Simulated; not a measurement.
# Sb2La2, PBE: a self-consistent calculation at fixed positions

Program: an electronic-structure code (development build), plane waves with its own PAW datasets. The cell is a known structure type with other elements put in, at an estimated volume. It was generated, and needn't be a real material.

## Input

Lengths are in Å, energies in eV and positions fractional. Keys for the starting density, mixing and convergence are left out.

```yaml
crystal:
  lattice:
    - [2.336011, 4.046085, 0.0]
    - [-2.336011, 4.046085, 0.0]
    - [0.0, 0.0, 6.571449]
  atoms:
    - { symbol: Sb, position: [0.3333, 0.3334, 0.25] }
    - { symbol: Sb, position: [0.6666, 0.6667, 0.75] }
    - { symbol: La, position: [0.0, 0.0, 0.0] }
    - { symbol: La, position: [0.0, 0.0, 0.5] }
kpoints:
  mp_grid: { grid: [5, 5, 3], shift: [0.0, 0.0, 0.5] }
magnetization:
  spin_polarized: false
scf:
  occupations: { method: fermi_dirac }
  lower_state_search: "off"
hamiltonian:
  pseudopotentials: { kind: paw }
  xc: pbe
basis:
  ecutwfc: 420
```

## Result

- Free energy: -25472.1812 eV per cell, -6368.0453 eV per atom (its zero depends on the PAW datasets)
- Energy extrapolated to zero smearing: -25472.1249 eV per cell
- Valence electrons: 52
- k-points at the start of the run: 18
- Spin: not polarised

Electrons near each atom are the smooth valence density's integral over a sphere (radii in Å: Sb 1.40, La 1.40). The spheres may overlap, only waves up to 11 Å⁻¹ are summed, and the values aren't ionic charges.

| Atom | Electrons |
|---|---|
| Sb 1 | 13.33 |
| Sb 2 | 13.33 |
| La 3 | 8.32 |
| La 4 | 8.32 |

Long-wave Fourier components of the smooth valence density, as its integral over the cell times exp(-iG·r), in electrons:

| h k l | d, Å | Re | Im |
|---|---|---|---|
| 0 1 0 | 4.046 | 0.98 | 0.00 |
| 1 0 0 | 4.046 | 0.98 | 0.00 |
| 1 1 0 | 4.046 | 0.99 | 0.00 |
| 0 1 1 | 3.445 | -17.2 | 0.01 |
| 0 1 -1 | 3.445 | 17.2 | -0.01 |
| 1 0 1 | 3.445 | -17.2 | -0.01 |
| 1 0 -1 | 3.445 | 17.2 | 0.01 |
| 1 1 1 | 3.445 | 17.2 | 0.00 |
| 1 1 -1 | 3.445 | -17.2 | 0.00 |
| 0 0 2 | 3.286 | -10.0 | 0.00 |
| 0 1 2 | 2.551 | 13.4 | 0.00 |
| 0 1 -2 | 2.551 | 13.4 | 0.00 |
| 1 0 2 | 2.551 | 13.4 | 0.00 |
| 1 0 -2 | 2.551 | 13.4 | 0.00 |

This state isn't known to be the ground state.
